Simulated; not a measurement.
# Bi4O4Br4, PBE: a self-consistent calculation at fixed positions

Program: an electronic-structure code (development build), plane waves with its own PAW datasets. The cell is strained, with displaced atoms. It was generated, and needn't be a real material.

## Input

Lengths are in Å, energies in eV and positions fractional. Keys for the starting density, mixing and convergence are left out.

```yaml
crystal:
  lattice:
    - [8.016426, 0.013037, 0.013447]
    - [0.006519, 3.996887, 0.00565]
    - [4.022123, 0.018207, 8.296725]
  atoms:
    - { symbol: Bi, position: [0.41871, 0.505723, 0.162691] }
    - { symbol: Bi, position: [0.912116, 0.491667, 0.174136] }
    - { symbol: Bi, position: [0.313597, 0.071447, 0.844165] }
    - { symbol: Bi, position: [0.814723, 0.00998, 0.820014] }
    - { symbol: O, position: [0.986432, 0.007532, 0.998943] }
    - { symbol: O, position: [0.518981, 0.958798, 0.987141] }
    - { symbol: O, position: [0.293774, 0.448659, 0.979073] }
    - { symbol: O, position: [0.774199, 0.530085, 0.968709] }
    - { symbol: Br, position: [0.181039, 0.477493, 0.634635] }
    - { symbol: Br, position: [0.669733, 0.462593, 0.663728] }
    - { symbol: Br, position: [0.067948, 0.986431, 0.357445] }
    - { symbol: Br, position: [0.557643, 0.00799, 0.360663] }
kpoints:
  mp_grid: { grid: [3, 5, 2], shift: [0.0, 0.0, 0.5] }
magnetization:
  spin_polarized: false
scf:
  occupations: { method: fermi_dirac }
  lower_state_search: "off"
hamiltonian:
  pseudopotentials: { kind: paw }
  xc: pbe
basis:
  ecutwfc: 420
```

## Result

- Free energy: -62989.7975 eV per cell, -5249.1498 eV per atom (its zero depends on the PAW datasets)
- Energy extrapolated to zero smearing: -62989.7974 eV per cell
- Valence electrons: 112
- k-points at the start of the run: 15
- Spin: not polarised

Electrons near each atom are the smooth valence density's integral over a sphere (radii in Å: Bi 1.40, O 0.95, Br 1.40). The spheres may overlap, only waves up to 11 Å⁻¹ are summed, and the values aren't ionic charges.

| Atom | Electrons |
|---|---|
| Bi 1 | 12.48 |
| Bi 2 | 12.42 |
| Bi 3 | 12.83 |
| Bi 4 | 12.61 |
| O 5 | 5.52 |
| O 6 | 5.60 |
| O 7 | 5.71 |
| O 8 | 5.54 |
| Br 9 | 6.05 |
| Br 10 | 6.11 |
| Br 11 | 6.02 |
| Br 12 | 6.01 |

Long-wave Fourier components of the smooth valence density, as its integral over the cell times exp(-iG·r), in electrons:

| h k l | d, Å | Re | Im |
|---|---|---|---|
| 0 0 1 | 8.290 | 34.1 | 2.80 |
| 1 0 1 | 7.226 | -3.49 | -0.04 |
| 1 0 0 | 7.208 | -1.38 | 1.20 |
| 1 0 2 | 4.557 | -1.74 | -4.38 |
| 1 0 -1 | 4.543 | -0.69 | 1.23 |
| 0 0 2 | 4.145 | -5.07 | 4.51 |
| 2 0 1 | 4.008 | 1.03 | -2.87 |
| 0 1 0 | 3.997 | -0.63 | -6.13 |
| 2 0 2 | 3.613 | 4.07 | -19.7 |
| 0 1 1 | 3.604 | 4.31 | 16.8 |
| 2 0 0 | 3.604 | -2.22 | 21.6 |
| 0 1 -1 | 3.596 | -5.37 | -19.5 |
| 1 1 1 | 3.504 | -5.75 | -3.42 |
| 1 1 0 | 3.498 | -3.30 | 1.42 |

This state isn't known to be the ground state.
